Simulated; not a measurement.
# Dy4Ge8Ni4, PBE: a self-consistent calculation at fixed positions

Program: an electronic-structure code (development build), plane waves with its own PAW datasets. The cell is a slab in vacuum. It was generated, and needn't be a real material.

## Input

Lengths are in Å, energies in eV and positions fractional. Keys for the starting density, mixing and convergence are left out.

```yaml
crystal:
  lattice:
    - [8.655202, 0.0, 0.0]
    - [4.346619, -7.998826, 0.0]
    - [0.0, 0.0, 12.272425]
  atoms:
    - { symbol: Dy, position: [0.672951, 0.659805, 0.159981] }
    - { symbol: Dy, position: [0.286828, 0.420268, 0.019606] }
    - { symbol: Dy, position: [0.25974, 0.035161, 0.085009] }
    - { symbol: Dy, position: [0.699718, 0.040225, 0.090869] }
    - { symbol: Ge, position: [0.865486, 0.26642, 0.225901] }
    - { symbol: Ge, position: [0.028209, 0.941542, 0.279976] }
    - { symbol: Ge, position: [0.514296, 0.962714, 0.276507] }
    - { symbol: Ge, position: [0.377613, 0.251873, 0.22837] }
    - { symbol: Ge, position: [0.317594, 0.680377, 0.148181] }
    - { symbol: Ge, position: [0.003501, 0.687514, 0.149544] }
    - { symbol: Ge, position: [0.638122, 0.399672, 0.031507] }
    - { symbol: Ge, position: [0.966873, 0.392292, 0.03029] }
    - { symbol: Ni, position: [0.542752, 0.390546, 0.20079] }
    - { symbol: Ni, position: [0.073697, 0.388995, 0.203428] }
    - { symbol: Ni, position: [0.349331, 0.825451, 0.293162] }
    - { symbol: Ni, position: [0.830552, 0.817589, 0.299848] }
kpoints:
  mp_grid: { grid: [3, 3, 1], shift: [0.5, 0.0, 0.0] }
magnetization:
  spin_polarized: false
scf:
  occupations: { method: fermi_dirac }
  lower_state_search: "off"
hamiltonian:
  pseudopotentials: { kind: paw }
  xc: pbe
basis:
  ecutwfc: 420
```

## Result

- Free energy: -100124.8528 eV per cell, -6257.8033 eV per atom (its zero depends on the PAW datasets)
- Energy extrapolated to zero smearing: -100123.1745 eV per cell
- Valence electrons: 264
- k-points at the start of the run: 5
- Spin: not polarised

Electrons near each atom are the smooth valence density's integral over a sphere (radii in Å: Dy 1.40, Ge 1.40, Ni 1.38). The spheres may overlap, only waves up to 11 Å⁻¹ are summed, and the values aren't ionic charges.

| Atom | Electrons |
|---|---|
| Dy 1 | 17.95 |
| Dy 2 | 17.92 |
| Dy 3 | 17.85 |
| Dy 4 | 17.87 |
| Ge 5 | 12.80 |
| Ge 6 | 12.79 |
| Ge 7 | 13.12 |
| Ge 8 | 13.12 |
| Ge 9 | 13.00 |
| Ge 10 | 12.99 |
| Ge 11 | 12.91 |
| Ge 12 | 12.88 |
| Ni 13 | 17.75 |
| Ni 14 | 17.66 |
| Ni 15 | 17.57 |
| Ni 16 | 17.50 |

Long-wave Fourier components of the smooth valence density, as the integral over the cell of the density times exp(-iG·r), in electrons:

| h k l | d, Å | Re | Im |
|---|---|---|---|
| 0 0 1 | 12.272 | 104 | -188 |
| 0 1 0 | 7.999 | -9.91 | -3.42 |
| 1 1 0 | 7.620 | -11.1 | 3.41 |
| 1 0 0 | 7.605 | -11.3 | -4.36 |
| 0 1 1 | 6.701 | -20.2 | -36.8 |
| 0 1 -1 | 6.701 | -47.7 | -21.3 |
| 1 1 1 | 6.474 | -5.49 | 11.2 |
| 1 1 -1 | 6.474 | -3.70 | -3.50 |
| 1 0 1 | 6.464 | -4.77 | 2.09 |
| 1 0 -1 | 6.464 | -7.43 | -13.8 |
| 0 0 2 | 6.136 | -62.2 | -84.2 |
| 0 1 2 | 4.869 | -39.8 | 1.55 |
| 0 1 -2 | 4.869 | -4.56 | -57.1 |
| 1 1 2 | 4.779 | 0.94 | 8.00 |

This state isn't known to be the ground state. Spin polarisation was switched off, and a magnetic state may lie much lower.
